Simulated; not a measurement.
# Rh4Y2, a composed functional: a self-consistent calculation at fixed positions

Program: an electronic-structure code (development build), plane waves with its own PAW datasets. The cell is a known structure type with other elements put in, at an estimated volume. It was generated, and needn't be a real material.

## Input

Lengths are in Å, energies in eV and positions fractional. Keys for the starting density, mixing and convergence are left out.

```yaml
crystal:
  lattice:
    - [0.0, 3.82913, 3.82913]
    - [3.82913, 0.0, 3.82913]
    - [3.82913, 3.82913, 0.0]
  atoms:
    - { symbol: Rh, position: [0.625, 0.625, 0.625] }
    - { symbol: Rh, position: [0.125, 0.625, 0.625] }
    - { symbol: Rh, position: [0.625, 0.625, 0.125] }
    - { symbol: Rh, position: [0.625, 0.125, 0.625] }
    - { symbol: "Y", position: [0.0, 0.0, 0.0] }
    - { symbol: "Y", position: [0.25, 0.25, 0.25] }
kpoints:
  mp_grid: { grid: [4, 4, 4], shift: [0.0, 0.0, 0.0] }
magnetization:
  spin_polarized: false
scf:
  occupations: { method: fermi_dirac }
  lower_state_search: "off"
hamiltonian:
  pseudopotentials: { kind: paw }
  xc: { exchange: { b88: 0.68, slater: 0.32 }, correlation: pbesol }
basis:
  ecutwfc: 420
```

## Result

- Free energy: -33109.3428 eV per cell, -5518.2238 eV per atom (its zero depends on the PAW datasets)
- Energy extrapolated to zero smearing: -33109.2606 eV per cell
- Valence electrons: 90
- k-points at the start of the run: 8
- Spin: not polarised

Electrons near each atom are the smooth valence density's integral over a sphere (radii in Å: Rh 1.40, Y 1.40). The spheres may overlap, only waves up to 11 Å⁻¹ are summed, and the values aren't ionic charges.

| Atom | Electrons |
|---|---|
| Rh 1 | 16.26 |
| Rh 2 | 16.26 |
| Rh 3 | 16.26 |
| Rh 4 | 16.26 |
| Y 5 | 8.88 |
| Y 6 | 8.88 |

Long-wave Fourier components of the smooth valence density, as its integral over the cell times exp(-iG·r), in electrons:

| h k l | d, Å | Re | Im |
|---|---|---|---|
| 0 0 1 | 4.421 | -11.8 | 11.8 |
| 0 1 0 | 4.421 | -11.8 | 11.8 |
| 1 0 0 | 4.421 | -11.8 | 11.8 |
| 1 1 1 | 4.421 | -11.8 | -11.8 |
| 0 1 -1 | 2.708 | 9.09 | 0.00 |
| 1 0 -1 | 2.708 | 9.09 | 0.00 |
| 1 1 2 | 2.708 | 9.09 | 0.00 |
| 1 2 1 | 2.708 | 9.09 | 0.00 |
| 1 -1 0 | 2.708 | 9.09 | 0.00 |
| 2 1 1 | 2.708 | 9.09 | 0.00 |
| 0 1 2 | 2.309 | 15.2 | 15.2 |
| 0 2 1 | 2.309 | 15.2 | 15.2 |
| 1 0 2 | 2.309 | 15.2 | 15.2 |
| 1 1 -1 | 2.309 | 15.2 | -15.2 |

This state isn't known to be the ground state.
